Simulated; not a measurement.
# AgSi2, PBEsol: a self-consistent calculation at fixed positions

Program: an electronic-structure code (development build), plane waves with its own PAW datasets. The cell is a known structure type with other elements put in, then strained and with its atoms displaced. It was generated, and needn't be a real material.

## Input

Lengths are in Å, energies in eV and positions fractional. Keys for the starting density, mixing and convergence are left out.

```yaml
crystal:
  lattice:
    - [3.759581, -0.023086, 0.042398]
    - [-1.899783, 3.18441, 0.052893]
    - [0.042821, 0.086408, 3.925036]
  atoms:
    - { symbol: Ag, position: [0.024467, 0.997529, 0.952868] }
    - { symbol: Si, position: [0.343775, 0.680244, 0.50175] }
    - { symbol: Si, position: [0.691665, 0.392272, 0.521219] }
kpoints:
  mp_grid: { grid: [6, 6, 5], shift: [0.0, 0.5, 0.5] }
magnetization:
  spin_polarized: false
scf:
  occupations: { method: fermi_dirac }
  lower_state_search: "off"
hamiltonian:
  pseudopotentials: { kind: paw }
  xc: pbesol
basis:
  ecutwfc: 420
```

## Result

- Free energy: -8763.0857 eV per cell, -2921.0286 eV per atom (its zero depends on the PAW datasets)
- Energy extrapolated to zero smearing: -8763.0671 eV per cell
- Valence electrons: 27
- k-points at the start of the run: 90
- Spin: not polarised

Electrons near each atom are the smooth valence density's integral over a sphere (radii in Å: Ag 1.40, Si 1.40). The spheres may overlap, only waves up to 11 Å⁻¹ are summed, and the values aren't ionic charges.

| Atom | Electrons |
|---|---|
| Ag 1 | 18.16 |
| Si 2 | 4.00 |
| Si 3 | 4.04 |

Long-wave Fourier components of the smooth valence density, as its integral over the cell times exp(-iG·r), in electrons:

| h k l | d, Å | Re | Im |
|---|---|---|---|
| 0 0 1 | 3.921 | 10.3 | 4.58 |
| 1 -1 0 | 3.252 | 12.0 | -2.39 |
| 1 0 0 | 3.215 | 11.9 | -1.89 |
| 0 1 0 | 3.170 | 11.5 | 0.57 |
| 1 0 1 | 2.539 | 11.4 | 1.49 |
| 0 1 1 | 2.522 | 11.1 | 3.13 |
| 1 -1 -1 | 2.508 | 10.1 | -4.83 |
| 1 -1 1 | 2.499 | 11.2 | 1.42 |
| 1 0 -1 | 2.436 | 9.97 | -4.63 |
| 0 1 -1 | 2.412 | 10.6 | -3.00 |
| 0 0 2 | 1.961 | 6.92 | 4.53 |
| 2 -1 0 | 1.879 | 6.93 | -2.42 |
| 1 -2 0 | 1.853 | 7.05 | -1.47 |
| 1 1 0 | 1.832 | 6.96 | -0.91 |

This state isn't known to be the ground state.
